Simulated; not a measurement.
# S4Rb4Mn2, r2SCAN +U: a self-consistent calculation at fixed positions

Program: an electronic-structure code (development build), plane waves with its own PAW datasets. The cell is a slab in vacuum. It was generated, and needn't be a real material.

## Input

Lengths are in Å, energies in eV and positions fractional. Keys for the starting density, mixing and convergence are left out.

```yaml
crystal:
  lattice:
    - [7.917849, 0.0, 0.0]
    - [0.526604, 9.584308, 0.0]
    - [0.0, 0.0, 20.42343932]
  atoms:
    - { symbol: S, position: [0.246889, 0.015538, 0.42853122] }
    - { symbol: S, position: [0.836975, 0.833311, 0.4303842] }
    - { symbol: S, position: [0.836268, 0.259854, 0.41618847] }
    - { symbol: S, position: [0.30279, 0.577893, 0.45875076] }
    - { symbol: Rb, position: [0.996749, 0.117038, 0.56401412] }
    - { symbol: Rb, position: [0.46509, 0.252403, 0.50250491] }
    - { symbol: Rb, position: [0.533194, 0.832581, 0.54458028] }
    - { symbol: Rb, position: [0.920909, 0.524261, 0.52151676] }
    - { symbol: Mn, position: [0.143553, 0.804806, 0.47923363], spin: 4.5 }
    - { symbol: Mn, position: [0.315967, 0.586012, 0.58381153], spin: -4.5 }
kpoints:
  mp_grid: { grid: [3, 2, 1], shift: [0.5, 0.0, 0.0] }
magnetization:
  spin_polarized: true
scf:
  occupations: { method: fermi_dirac, width: 0.0486 }
hamiltonian:
  pseudopotentials: { kind: paw }
  xc: r2scan
  hubbard:
    projectors: all-electron-ortho-atomic
    sites: [{ species: Mn, l: d, u_eff: 2.62 }]
efield:
  axis: 3
  dipole_correction: true
  amplitude: -0.241
basis:
  ecutwfc: 500
```

## Result

- Free energy: -24541.8849 eV per cell, -2454.1885 eV per atom (its zero depends on the PAW datasets)
- Energy extrapolated to zero smearing: -24541.8789 eV per cell
- Valence electrons: 90
- k-points at the start of the run: 4
- Spin: collinear
- Total spin moment of the cell: about -2.0 μB

Electrons near each atom are the smooth valence density's integral over a sphere (radii in Å: S 1.32, Rb 1.40, Mn 1.40). The spheres may overlap, only waves up to 11 Å⁻¹ are summed, and the values aren't ionic charges. The spin moments are the program's own, from other spheres that don't overlap.

| Atom | Electrons | Spin moment, μB |
|---|---|---|
| S 1 | 5.08 | -0.31 |
| S 2 | 5.00 | -0.43 |
| S 3 | 4.91 | -0.95 |
| S 4 | 5.21 | -0.02 |
| Rb 5 | 7.44 | 0.01 |
| Rb 6 | 7.45 | 0.01 |
| Rb 7 | 7.47 | 0.00 |
| Rb 8 | 7.46 | 0.01 |
| Mn 9 | 13.83 | 4.35 |
| Mn 10 | 13.69 | -4.52 |

Long-wave Fourier components of the smooth valence density, as its integral over the cell times exp(-iG·r), in electrons:

| h k l | d, Å | Re | Im |
|---|---|---|---|
| 0 0 1 | 20.423 | -82.9 | 2.82 |
| 0 0 2 | 10.212 | 64.4 | -4.55 |
| 0 1 0 | 9.584 | -2.63 | 17.0 |
| 0 1 1 | 8.676 | -0.20 | -23.0 |
| 0 1 -1 | 8.676 | 4.31 | -9.31 |
| 1 0 0 | 7.906 | 6.41 | -21.5 |
| 1 0 1 | 7.373 | -1.21 | 15.4 |
| 1 0 -1 | 7.373 | -11.0 | 24.4 |
| 0 1 2 | 6.988 | 2.48 | 25.0 |
| 0 1 -2 | 6.988 | -3.78 | 2.45 |
| 0 0 3 | 6.808 | -40.6 | 4.78 |
| 1 1 0 | 6.270 | 21.4 | 6.70 |
| 1 0 2 | 6.251 | -2.04 | -7.91 |
| 1 0 -2 | 6.251 | 12.4 | -23.1 |

This state isn't known to be the ground state.
